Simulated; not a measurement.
# La6Sb2O6, a composed functional: a self-consistent calculation at fixed positions

Program: an electronic-structure code (development build), plane waves with its own PAW datasets. The cell is a known structure type with other elements put in, at an estimated volume, with no exact symmetry. It was generated, and needn't be a real material.

## Input

Lengths are in Å, energies in eV and positions fractional. Keys for the starting density, mixing and convergence are left out.

```yaml
crystal:
  lattice:
    - [0.0016536, 4.10235332, 0.0788998]
    - [6.86814165, -2.04838528, 0.01878383]
    - [-1.11051035, 1.84237127, -10.71552161]
  atoms:
    - { symbol: La, position: [0.616447, 0.790364, 0.557902] }
    - { symbol: La, position: [0.395714, 0.210011, 0.437539] }
    - { symbol: La, position: [0.611224, 0.358759, 0.102187] }
    - { symbol: La, position: [0.350747, 0.654631, 0.899602] }
    - { symbol: La, position: [0.162505, 0.095591, 0.792411] }
    - { symbol: La, position: [0.855272, 0.897137, 0.20752] }
    - { symbol: Sb, position: [0.114849, 0.563518, 0.323541] }
    - { symbol: Sb, position: [0.861572, 0.443108, 0.683168] }
    - { symbol: O, position: [0.189212, 0.964638, 0.582023] }
    - { symbol: O, position: [0.833441, 0.031035, 0.413632] }
    - { symbol: O, position: [0.431718, 0.087199, 0.204877] }
    - { symbol: O, position: [0.559258, 0.917654, 0.802056] }
    - { symbol: O, position: [0.165159, 0.313168, 0.994374] }
    - { symbol: O, position: [0.841839, 0.69867, 0.017933] }
kpoints:
  mp_grid: { grid: [5, 3, 2], shift: [0.5, 0.0, 0.5] }
magnetization:
  spin_polarized: false
scf:
  occupations: { method: fermi_dirac }
  lower_state_search: "off"
hamiltonian:
  pseudopotentials: { kind: paw }
  xc:
    exchange: { pbe: { weight: 1.0, kappa: 0.612, mu: 0.1739 } }
    correlation: lda
basis:
  ecutwfc: 420
```

## Result

- Free energy: -54037.7918 eV per cell, -3859.8423 eV per atom (its zero depends on the PAW datasets)
- Energy extrapolated to zero smearing: -54037.7908 eV per cell
- Valence electrons: 132
- k-points at the start of the run: 15
- Spin: not polarised

Electrons near each atom are the smooth valence density's integral over a sphere (radii in Å: La 1.40, Sb 1.40, O 0.95). The spheres may overlap, only waves up to 11 Å⁻¹ are summed, and the values aren't ionic charges.

| Atom | Electrons |
|---|---|
| La 1 | 8.25 |
| La 2 | 8.24 |
| La 3 | 8.35 |
| La 4 | 8.35 |
| La 5 | 8.27 |
| La 6 | 8.33 |
| Sb 7 | 13.32 |
| Sb 8 | 13.30 |
| O 9 | 5.73 |
| O 10 | 5.74 |
| O 11 | 5.71 |
| O 12 | 5.74 |
| O 13 | 5.69 |
| O 14 | 5.70 |

Long-wave Fourier components of the smooth valence density, as its integral over the cell times exp(-iG·r), in electrons:

| h k l | d, Å | Re | Im |
|---|---|---|---|
| 0 0 1 | 10.739 | -4.45 | -0.80 |
| 0 1 0 | 6.827 | 0.05 | 1.43 |
| 0 1 -1 | 6.075 | -7.05 | -0.10 |
| 0 1 1 | 5.491 | -9.88 | 0.08 |
| 0 0 2 | 5.370 | -6.38 | 0.62 |
| 0 1 -2 | 4.469 | 2.28 | -0.27 |
| 0 1 2 | 4.009 | -4.92 | 1.47 |
| 1 0 0 | 3.907 | 5.50 | -0.55 |
| 1 -1 0 | 3.870 | -3.32 | -3.63 |
| 1 -1 1 | 3.863 | 5.11 | -0.98 |
| 1 0 1 | 3.813 | -5.31 | -2.42 |
| 0 0 3 | 3.580 | 6.34 | -2.01 |
| 1 0 -1 | 3.545 | -2.64 | 0.12 |
| 1 -1 -1 | 3.453 | 9.04 | 2.32 |

This state isn't known to be the ground state.
